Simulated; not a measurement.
# Zn2Te2N4H8, a composed functional: a self-consistent calculation at fixed positions

Program: an electronic-structure code (development build), plane waves with its own PAW datasets. The cell is strained, with displaced atoms. It was generated, and needn't be a real material.

## Input

Lengths are in Å, energies in eV and positions fractional. Keys for the starting density, mixing and convergence are left out.

```yaml
crystal:
  lattice:
    - [3.908927, -0.081172, -0.059429]
    - [-0.132763, 6.755332, 0.136857]
    - [-1.150845, 0.164768, 7.427559]
  atoms:
    - { symbol: Zn, position: [0.76435, 0.960056, 0.5566] }
    - { symbol: Zn, position: [0.224321, 0.453436, 0.447937] }
    - { symbol: Te, position: [0.794977, 0.341672, 0.616685] }
    - { symbol: Te, position: [0.214246, 0.82064, 0.372588] }
    - { symbol: "N", position: [0.824322, 0.834567, 0.82156] }
    - { symbol: "N", position: [0.173502, 0.339287, 0.190273] }
    - { symbol: H, position: [0.821585, 0.683126, 0.81323] }
    - { symbol: H, position: [0.173201, 0.189422, 0.188807] }
    - { symbol: H, position: [0.063203, 0.864285, 0.875885] }
    - { symbol: H, position: [0.935194, 0.369673, 0.11658] }
    - { symbol: "N", position: [0.614582, 0.900294, 0.932376] }
    - { symbol: "N", position: [0.387291, 0.40629, 0.078039] }
    - { symbol: H, position: [0.609245, 0.051853, 0.923322] }
    - { symbol: H, position: [0.387919, 0.546548, 0.085643] }
    - { symbol: H, position: [0.73764, 0.883271, 0.05239] }
    - { symbol: H, position: [0.250885, 0.381235, 0.939297] }
kpoints:
  mp_grid: { grid: [5, 3, 3], shift: [0.0, 0.5, 0.0] }
magnetization:
  spin_polarized: false
scf:
  occupations: { method: fermi_dirac }
  lower_state_search: "off"
hamiltonian:
  pseudopotentials: { kind: paw }
  xc: { exchange: r2scan, correlation: pbesol }
basis:
  ecutwfc: 500
```

## Result

- Free energy: -22344.9236 eV per cell, -1396.5577 eV per atom (its zero depends on the PAW datasets)
- Energy extrapolated to zero smearing: -22344.9236 eV per cell
- Valence electrons: 84
- k-points at the start of the run: 23
- Spin: not polarised

Electrons near each atom are the smooth valence density's integral over a sphere (radii in Å: Zn 1.40, Te 1.40, N 1.02, H 0.66). The spheres may overlap, only waves up to 11 Å⁻¹ are summed, and the values aren't ionic charges.

| Atom | Electrons |
|---|---|
| Zn 1 | 11.36 |
| Zn 2 | 11.67 |
| Te 3 | 14.38 |
| Te 4 | 14.33 |
| N 5 | 5.74 |
| N 6 | 5.77 |
| H 7 | 0.95 |
| H 8 | 0.99 |
| H 9 | 1.08 |
| H 10 | 0.97 |
| N 11 | 5.73 |
| N 12 | 5.72 |
| H 13 | 0.96 |
| H 14 | 1.12 |
| H 15 | 1.12 |
| H 16 | 0.84 |

Long-wave Fourier components of the smooth valence density, as its integral over the cell times exp(-iG·r), in electrons:

| h k l | d, Å | Re | Im |
|---|---|---|---|
| 0 0 1 | 7.405 | -24.7 | -0.82 |
| 0 1 0 | 6.747 | -1.78 | 0.68 |
| 0 1 1 | 5.086 | 4.88 | 6.47 |
| 0 1 -1 | 4.894 | -1.86 | -4.87 |
| 1 0 0 | 3.852 | 6.38 | -0.02 |
| 0 0 2 | 3.703 | 15.7 | -0.25 |
| 1 0 -1 | 3.678 | 20.1 | -0.23 |
| 1 -1 0 | 3.395 | -4.59 | 16.2 |
| 0 2 0 | 3.374 | 3.81 | 41.4 |
| 1 -1 -1 | 3.301 | 14.2 | -2.95 |
| 0 1 2 | 3.300 | -23.8 | 6.60 |
| 1 1 0 | 3.298 | 2.03 | 14.7 |
| 1 0 1 | 3.205 | -36.8 | 0.24 |
| 0 1 -2 | 3.194 | 22.4 | -8.18 |

This state isn't known to be the ground state.
